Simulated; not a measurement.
# Mn4Co4Ga4, LDA: a self-consistent calculation at fixed positions

Program: an electronic-structure code (development build), plane waves with its own PAW datasets. The cell is a known structure type with other elements put in, at an estimated volume. It was generated, and needn't be a real material.

## Input

Lengths are in Å, energies in eV and positions fractional. Keys for the starting density, mixing and convergence are left out.

```yaml
crystal:
  lattice:
    - [5.913957, 0.0, 0.0]
    - [0.0, 3.751231, 0.0]
    - [0.0, 0.0, 6.96483]
  atoms:
    - { symbol: Mn, position: [0.0068, 0.25, 0.1806] }
    - { symbol: Mn, position: [0.4932, 0.75, 0.6806] }
    - { symbol: Mn, position: [0.5068, 0.25, 0.3194] }
    - { symbol: Mn, position: [0.9932, 0.75, 0.8194] }
    - { symbol: Co, position: [0.1372, 0.25, 0.5526] }
    - { symbol: Co, position: [0.3628, 0.75, 0.0526] }
    - { symbol: Co, position: [0.6372, 0.25, 0.9474] }
    - { symbol: Co, position: [0.8628, 0.75, 0.4474] }
    - { symbol: Ga, position: [0.7493, 0.25, 0.6181] }
    - { symbol: Ga, position: [0.7507, 0.75, 0.1181] }
    - { symbol: Ga, position: [0.2493, 0.25, 0.8819] }
    - { symbol: Ga, position: [0.2507, 0.75, 0.3819] }
kpoints:
  mp_grid: { grid: [3, 5, 3], shift: [0.0, 0.0, 0.5] }
magnetization:
  spin_polarized: false
scf:
  occupations: { method: gaussian, width: 0.0323 }
  lower_state_search: "off"
hamiltonian:
  pseudopotentials: { kind: paw }
  xc: lda
basis:
  ecutwfc: 420
```

## Result

- Free energy: -50440.5302 eV per cell, -4203.3775 eV per atom (its zero depends on the PAW datasets)
- Energy extrapolated to zero smearing: -50440.5226 eV per cell
- Valence electrons: 180
- k-points at the start of the run: 12
- Spin: not polarised

Electrons near each atom are the smooth valence density's integral over a sphere (radii in Å: Mn 1.40, Co 1.39, Ga 1.40). The spheres may overlap, only waves up to 11 Å⁻¹ are summed, and the values aren't ionic charges.

| Atom | Electrons |
|---|---|
| Mn 1 | 14.45 |
| Mn 2 | 14.45 |
| Mn 3 | 14.45 |
| Mn 4 | 14.45 |
| Co 5 | 16.97 |
| Co 6 | 16.97 |
| Co 7 | 16.97 |
| Co 8 | 16.97 |
| Ga 9 | 12.71 |
| Ga 10 | 12.71 |
| Ga 11 | 12.71 |
| Ga 12 | 12.71 |

Long-wave Fourier components of the smooth valence density, as its integral over the cell times exp(-iG·r), in electrons:

| h k l | d, Å | Re | Im |
|---|---|---|---|
| 1 0 1 | 4.508 | -14.9 | 0.00 |
| 1 0 -1 | 4.508 | -14.9 | 0.00 |
| 0 0 2 | 3.482 | 17.1 | 0.00 |
| 0 1 1 | 3.303 | 3.17 | 0.00 |
| 0 1 -1 | 3.303 | -3.17 | 0.00 |
| 1 0 2 | 3.001 | 11.4 | 0.00 |
| 1 0 -2 | 3.001 | -11.4 | 0.00 |
| 2 0 0 | 2.957 | -2.70 | 0.00 |
| 1 1 1 | 2.884 | 8.47 | 0.00 |
| 1 1 -1 | 2.884 | 8.47 | 0.00 |
| 1 -1 1 | 2.884 | -8.47 | 0.00 |
| 1 -1 -1 | 2.884 | -8.47 | 0.00 |
| 2 0 1 | 2.722 | 12.6 | 0.00 |
| 2 0 -1 | 2.722 | -12.6 | 0.00 |

This state isn't known to be the ground state.
